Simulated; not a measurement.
# YO6Ba2Nb, PBE: a self-consistent calculation at fixed positions

Program: an electronic-structure code (development build), plane waves with its own PAW datasets. The cell matches entry 1528502 of the Crystallography Open Database, at 0.972 times its volume per atom.

## Input

Lengths are in Å, energies in eV and positions fractional. Keys for the starting density, mixing and convergence are left out.

```yaml
crystal:
  lattice:
    - [0.0, 4.176703, 4.176703]
    - [4.176703, 0.0, 4.176703]
    - [4.176703, 4.176703, 0.0]
  atoms:
    - { symbol: "Y", position: [0.0, 0.0, 0.0] }
    - { symbol: O, position: [0.7335, 0.2665, 0.2665] }
    - { symbol: O, position: [0.2665, 0.7335, 0.2665] }
    - { symbol: O, position: [0.2665, 0.7335, 0.7335] }
    - { symbol: O, position: [0.7335, 0.2665, 0.7335] }
    - { symbol: O, position: [0.2665, 0.2665, 0.7335] }
    - { symbol: O, position: [0.7335, 0.7335, 0.2665] }
    - { symbol: Ba, position: [0.25, 0.25, 0.25] }
    - { symbol: Ba, position: [0.75, 0.75, 0.75] }
    - { symbol: Nb, position: [0.5, 0.5, 0.5] }
kpoints:
  mp_grid: { grid: [4, 4, 4], shift: [0.0, 0.0, 0.0] }
magnetization:
  spin_polarized: false
scf:
  occupations: { method: fermi_dirac }
  lower_state_search: "off"
hamiltonian:
  pseudopotentials: { kind: paw }
  xc: pbe
basis:
  ecutwfc: 420
```

## Result

- Free energy: -23720.5065 eV per cell, -2372.0506 eV per atom (its zero depends on the PAW datasets)
- Energy extrapolated to zero smearing: -23720.5065 eV per cell
- Valence electrons: 80
- k-points at the start of the run: 8
- Spin: not polarised

Electrons near each atom are the smooth valence density's integral over a sphere (radii in Å: Y 1.40, O 0.95, Ba 1.40, Nb 1.40). The spheres may overlap, only waves up to 11 Å⁻¹ are summed, and the values aren't ionic charges.

| Atom | Electrons |
|---|---|
| Y 1 | 9.23 |
| O 2 | 5.75 |
| O 3 | 5.75 |
| O 4 | 5.75 |
| O 5 | 5.75 |
| O 6 | 5.75 |
| O 7 | 5.75 |
| Ba 8 | 7.38 |
| Ba 9 | 7.38 |
| Nb 10 | 12.41 |

Long-wave Fourier components of the smooth valence density, as its integral over the cell times exp(-iG·r), in electrons:

| h k l | d, Å | Re | Im |
|---|---|---|---|
| 0 0 1 | 4.823 | -5.15 | 0.00 |
| 0 1 0 | 4.823 | -5.15 | 0.00 |
| 1 0 0 | 4.823 | -5.15 | 0.00 |
| 1 1 1 | 4.823 | -5.15 | 0.00 |
| 0 1 1 | 4.177 | 15.8 | 0.00 |
| 1 0 1 | 4.177 | 15.8 | 0.00 |
| 1 1 0 | 4.177 | 15.8 | 0.00 |
| 0 1 -1 | 2.953 | 9.76 | 0.00 |
| 1 0 -1 | 2.953 | 9.76 | 0.00 |
| 1 1 2 | 2.953 | 9.76 | 0.00 |
| 1 -1 0 | 2.953 | 9.76 | 0.00 |
| 1 2 1 | 2.953 | 9.76 | 0.00 |
| 2 1 1 | 2.953 | 9.76 | 0.00 |
| 0 1 2 | 2.519 | -0.32 | 0.00 |

This state isn't known to be the ground state.
